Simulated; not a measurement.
# O9Zr3Ca3, r2SCAN: a self-consistent calculation at fixed positions

Program: an electronic-structure code (development build), plane waves with its own PAW datasets. The cell is a slab in vacuum. It was generated, and needn't be a real material.

## Input

Lengths are in Å, energies in eV and positions fractional. Keys for the starting density, mixing and convergence are left out.

```yaml
crystal:
  lattice:
    - [4.05827, 0.0, 0.0]
    - [0.026567, 4.06258, 0.0]
    - [0.0, 0.0, 22.487411]
  atoms:
    - { symbol: O, position: [0.962668, 0.522649, 0.138462] }
    - { symbol: O, position: [0.942626, 0.508091, 0.315413] }
    - { symbol: O, position: [0.902402, 0.489534, 0.504923] }
    - { symbol: O, position: [0.44114, 0.018896, 0.1372] }
    - { symbol: O, position: [0.45982, 0.99872, 0.317543] }
    - { symbol: O, position: [0.449957, 0.983744, 0.497654] }
    - { symbol: O, position: [0.453809, 0.486247, 0.048354] }
    - { symbol: O, position: [0.44074, 0.528984, 0.225676] }
    - { symbol: O, position: [0.457592, 0.483346, 0.409399] }
    - { symbol: Zr, position: [0.511618, 0.50599, 0.13075] }
    - { symbol: Zr, position: [0.431763, 0.49552, 0.32824] }
    - { symbol: Zr, position: [0.443829, 0.494165, 0.493817] }
    - { symbol: Ca, position: [0.012302, 0.004921, 0.042438] }
    - { symbol: Ca, position: [0.95731, 0.006626, 0.232529] }
    - { symbol: Ca, position: [0.948637, 0.018022, 0.405213] }
kpoints:
  mp_grid: { grid: [5, 5, 1], shift: [0.5, 0.0, 0.0] }
magnetization:
  spin_polarized: false
scf:
  occupations: { method: fermi_dirac }
  lower_state_search: "off"
hamiltonian:
  pseudopotentials: { kind: paw }
  xc: r2scan
basis:
  ecutwfc: 500
```

## Result

- Free energy: -23189.2000 eV per cell, -1545.9467 eV per atom (its zero depends on the PAW datasets)
- Energy extrapolated to zero smearing: -23189.1994 eV per cell
- Valence electrons: 120
- k-points at the start of the run: 13
- Spin: not polarised

Electrons near each atom are the smooth valence density's integral over a sphere (radii in Å: O 0.95, Zr 1.40, Ca 1.40). The spheres may overlap, only waves up to 11 Å⁻¹ are summed, and the values aren't ionic charges.

| Atom | Electrons |
|---|---|
| O 1 | 5.83 |
| O 2 | 5.78 |
| O 3 | 5.78 |
| O 4 | 5.77 |
| O 5 | 5.78 |
| O 6 | 5.77 |
| O 7 | 5.72 |
| O 8 | 5.68 |
| O 9 | 5.97 |
| Zr 10 | 11.12 |
| Zr 11 | 10.93 |
| Zr 12 | 10.86 |
| Ca 13 | 8.21 |
| Ca 14 | 8.22 |
| Ca 15 | 8.28 |

Long-wave Fourier components of the smooth valence density, as the integral over the cell of the density times exp(-iG·r), in electrons:

| h k l | d, Å | Re | Im |
|---|---|---|---|
| 0 0 1 | 22.487 | -14.4 | -68.4 |
| 0 0 2 | 11.244 | 10.1 | -2.29 |
| 0 0 3 | 7.496 | -12.0 | -20.5 |
| 0 0 4 | 5.622 | 4.15 | -9.86 |
| 0 0 5 | 4.497 | -20.7 | 2.13 |
| 0 1 0 | 4.063 | -18.5 | -0.90 |
| 1 0 0 | 4.058 | -18.0 | -5.41 |
| 0 1 1 | 3.998 | 6.07 | 10.6 |
| 0 1 -1 | 3.998 | 5.75 | -8.80 |
| 1 0 1 | 3.994 | 3.54 | 9.09 |
| 1 0 -1 | 3.994 | 9.36 | -9.79 |
| 0 1 2 | 3.821 | -0.99 | 0.31 |
| 0 1 -2 | 3.821 | -3.79 | -4.15 |
| 1 0 2 | 3.817 | -2.73 | 0.03 |

This state isn't known to be the ground state.
